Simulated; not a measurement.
# Ba5Cd2Sb4O2, BLYP: a self-consistent calculation at fixed positions

Program: an electronic-structure code (development build), plane waves with its own PAW datasets. The cell is strained, with displaced atoms. It was generated, and needn't be a real material.

## Input

Lengths are in Å, energies in eV and positions fractional. Keys for the starting density, mixing and convergence are left out.

```yaml
crystal:
  lattice:
    - [0.028801, 5.056594, 0.042314]
    - [8.854464, -2.477897, -0.068953]
    - [-0.290588, 2.448864, -9.110589]
  atoms:
    - { symbol: Ba, position: [0.025118, 0.3451, 0.293153] }
    - { symbol: Ba, position: [0.973731, 0.652246, 0.699642] }
    - { symbol: Ba, position: [0.305423, 0.95192, 0.349515] }
    - { symbol: Ba, position: [0.715378, 0.049937, 0.65178] }
    - { symbol: Ba, position: [0.010808, 0.995262, 0.996596] }
    - { symbol: Cd, position: [0.257514, 0.401816, 0.871965] }
    - { symbol: Cd, position: [0.735576, 0.60119, 0.119199] }
    - { symbol: Sb, position: [0.363815, 0.723148, 0.993413] }
    - { symbol: Sb, position: [0.632146, 0.283981, 0.01193] }
    - { symbol: Sb, position: [0.391514, 0.348957, 0.567208] }
    - { symbol: Sb, position: [0.616307, 0.654334, 0.435785] }
    - { symbol: O, position: [0.137172, 0.950518, 0.685969] }
    - { symbol: O, position: [0.882945, 0.058618, 0.316427] }
kpoints:
  mp_grid: { grid: [4, 2, 2], shift: [0.5, 0.5, 0.5] }
magnetization:
  spin_polarized: false
scf:
  occupations: { method: fermi_dirac, width: 0.1204 }
  lower_state_search: "off"
hamiltonian:
  pseudopotentials: { kind: paw }
  xc: blyp
basis:
  ecutwfc: 420
```

## Result

- Free energy: -73538.4253 eV per cell, -5656.8019 eV per atom (its zero depends on the PAW datasets)
- Energy extrapolated to zero smearing: -73538.4110 eV per cell
- Valence electrons: 162
- k-points at the start of the run: 8
- Spin: not polarised

Electrons near each atom are the smooth valence density's integral over a sphere (radii in Å: Ba 1.40, Cd 1.40, Sb 1.40, O 0.95). The spheres may overlap, only waves up to 11 Å⁻¹ are summed, and the values aren't ionic charges.

| Atom | Electrons |
|---|---|
| Ba 1 | 7.39 |
| Ba 2 | 7.38 |
| Ba 3 | 7.36 |
| Ba 4 | 7.36 |
| Ba 5 | 7.37 |
| Cd 6 | 18.74 |
| Cd 7 | 18.74 |
| Sb 8 | 13.20 |
| Sb 9 | 13.20 |
| Sb 10 | 13.17 |
| Sb 11 | 13.17 |
| O 12 | 5.56 |
| O 13 | 5.56 |

Long-wave Fourier components of the smooth valence density, as its integral over the cell times exp(-iG·r), in electrons:

| h k l | d, Å | Re | Im |
|---|---|---|---|
| 0 0 1 | 9.132 | 18.2 | 0.67 |
| 0 1 0 | 8.865 | -25.8 | 0.33 |
| 0 1 -1 | 6.451 | -25.0 | 1.23 |
| 0 1 1 | 6.274 | -4.40 | 0.13 |
| 1 0 0 | 4.739 | -13.7 | -0.45 |
| 1 -1 0 | 4.696 | 28.5 | -0.49 |
| 1 0 1 | 4.683 | 27.0 | 0.14 |
| 1 -1 1 | 4.676 | -15.6 | -0.31 |
| 0 0 2 | 4.566 | 24.4 | -1.10 |
| 0 2 0 | 4.433 | 0.38 | 0.61 |
| 0 1 -2 | 4.106 | -20.1 | 1.32 |
| 0 2 -1 | 4.032 | 12.4 | -0.70 |
| 0 1 2 | 4.014 | -5.93 | 3.01 |
| 0 2 1 | 3.945 | -29.1 | 2.57 |

This state isn't known to be the ground state.
